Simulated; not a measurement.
# ZrPd3, a composed functional: a self-consistent calculation at fixed positions

Program: an electronic-structure code (development build), plane waves with its own PAW datasets. The cell is a known structure type with other elements put in, then strained and with its atoms displaced. It was generated, and needn't be a real material.

## Input

Lengths are in Å, energies in eV and positions fractional. Keys for the starting density, mixing and convergence are left out.

```yaml
crystal:
  lattice:
    - [-0.013927, 3.173457, 3.031562]
    - [3.082935, -0.033373, 3.051008]
    - [3.000996, 3.110964, 0.048566]
  atoms:
    - { symbol: Zr, position: [0.481355, 0.499861, 0.524854] }
    - { symbol: Pd, position: [0.989638, 0.014709, 0.952372] }
    - { symbol: Pd, position: [0.224586, 0.244997, 0.26924] }
    - { symbol: Pd, position: [0.753274, 0.711013, 0.7584] }
kpoints:
  mp_grid: { grid: [3, 3, 3], shift: [0, 0, 0] }
magnetization:
  spin_polarized: false
scf:
  occupations: { method: fermi_dirac }
hamiltonian:
  pseudopotentials: { kind: paw }
  xc:
    exchange: pbe
    correlation: pbe
    exx: { coeff: 0.165, omega: 0.259 }
basis:
  ecutwfc: 420
```

## Result

The hybrid ran on the mesh above. Its free energy and density were then corrected to a 5×5×5 mesh, by adding the change that a PBE run showed between the two meshes.

- Free energy: -25110.1721 eV per cell, -6277.5430 eV per atom (its zero depends on the PAW datasets)
- Valence electrons: 66
- k-points at the start of the run: 14
- Spin: not polarised

Electrons near each atom are the smooth valence density's integral over a sphere (radii in Å: Zr 1.40, Pd 1.40). The spheres may overlap, only waves up to 11 Å⁻¹ are summed, and the values aren't ionic charges.

| Atom | Electrons |
|---|---|
| Zr 1 | 10.30 |
| Pd 2 | 17.76 |
| Pd 3 | 17.78 |
| Pd 4 | 17.74 |

Long-wave Fourier components of the smooth valence density, as the integral over the cell of the density times exp(-iG·r), in electrons:

| h k l | d, Å | Re | Im |
|---|---|---|---|
| 0 1 0 | 3.600 | 3.28 | -1.61 |
| 1 0 0 | 3.568 | 8.51 | 0.19 |
| 1 1 1 | 3.550 | 6.97 | 3.97 |
| 0 0 1 | 3.474 | 4.73 | 4.98 |
| 1 0 1 | 3.158 | -6.66 | 4.50 |
| 0 1 1 | 3.047 | -5.86 | 0.29 |
| 1 1 0 | 3.016 | -5.32 | -4.47 |
| 1 -1 0 | 2.228 | 29.1 | 0.63 |
| 2 1 1 | 2.192 | 28.1 | 6.26 |
| 0 1 -1 | 2.170 | 27.5 | 1.10 |
| 1 2 1 | 2.168 | 27.7 | 5.56 |
| 1 1 2 | 2.159 | 26.9 | 4.33 |
| 1 0 -1 | 2.120 | 27.0 | 1.56 |
| 2 0 1 | 1.907 | 1.45 | 2.51 |

This state isn't known to be the ground state.
